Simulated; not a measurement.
# Dy4In3Ge3, r2SCAN: a self-consistent calculation at fixed positions

Program: an electronic-structure code (development build), plane waves with its own PAW datasets. The cell is a crystal's, with a point defect. It was generated, and needn't be a real material.

## Input

Lengths are in Å, energies in eV and positions fractional. Keys for the starting density, mixing and convergence are left out.

```yaml
crystal:
  lattice:
    - [7.100632, -0.11349, 0.037973]
    - [-0.11349, 7.337919, 0.003116]
    - [0.0217, 0.001781, 4.207625]
  atoms:
    - { symbol: Dy, position: [0.135459, 0.682462, 0.508192] }
    - { symbol: Dy, position: [0.334024, 0.177871, 0.54644] }
    - { symbol: Dy, position: [0.830607, 0.295369, 0.52344] }
    - { symbol: Dy, position: [0.665597, 0.823849, 0.505009] }
    - { symbol: In, position: [0.98569, 0.006717, 0.950796] }
    - { symbol: In, position: [0.520816, 0.486604, 0.971705] }
    - { symbol: Ge, position: [0.399999, 0.883718, 0.022715] }
    - { symbol: Ge, position: [0.115385, 0.39677, 0.052848] }
    - { symbol: Ge, position: [0.61919, 0.141384, 0.022311] }
    - { symbol: In, position: [0.850721, 0.565815, 0.955709] }
kpoints:
  mp_grid: { grid: [3, 3, 4], shift: [0.5, 0.5, 0.5] }
magnetization:
  spin_polarized: false
scf:
  occupations: { method: fermi_dirac }
  lower_state_search: standard
hamiltonian:
  pseudopotentials: { kind: paw }
  xc: r2scan
basis:
  ecutwfc: 500
```

## Result

- Free energy: -72202.1748 eV per cell, -7220.2175 eV per atom (its zero depends on the PAW datasets)
- Energy extrapolated to zero smearing: -72201.5789 eV per cell
- Valence electrons: 161
- k-points at the start of the run: 18
- Spin: not polarised

Electrons near each atom are the smooth valence density's integral over a sphere (radii in Å: Dy 1.40, In 1.40, Ge 1.40). The spheres may overlap, only waves up to 11 Å⁻¹ are summed, and the values aren't ionic charges.

| Atom | Electrons |
|---|---|
| Dy 1 | 17.89 |
| Dy 2 | 17.89 |
| Dy 3 | 18.06 |
| Dy 4 | 17.91 |
| In 5 | 11.55 |
| In 6 | 11.71 |
| Ge 7 | 13.18 |
| Ge 8 | 13.30 |
| Ge 9 | 13.35 |
| In 10 | 12.11 |

Long-wave Fourier components of the smooth valence density, as its integral over the cell times exp(-iG·r), in electrons:

| h k l | d, Å | Re | Im |
|---|---|---|---|
| 0 1 0 | 7.335 | 0.34 | -7.03 |
| 1 0 0 | 7.098 | -0.91 | 6.77 |
| 1 -1 0 | 5.183 | -21.9 | -0.82 |
| 1 1 0 | 5.022 | -16.5 | -0.72 |
| 0 0 1 | 4.207 | 0.54 | 8.35 |
| 0 2 0 | 3.668 | -13.5 | 1.98 |
| 0 1 1 | 3.651 | -2.31 | -4.13 |
| 0 1 -1 | 3.648 | -5.63 | -5.56 |
| 1 0 1 | 3.636 | -8.91 | 2.28 |
| 1 0 -1 | 3.603 | -3.41 | -0.72 |
| 2 0 0 | 3.549 | -3.38 | -5.48 |
| 1 -2 0 | 3.301 | 11.1 | 1.68 |
| 1 -1 1 | 3.278 | 11.3 | 7.93 |
| 1 -1 -1 | 3.256 | -4.89 | -5.47 |

This state isn't known to be the ground state.
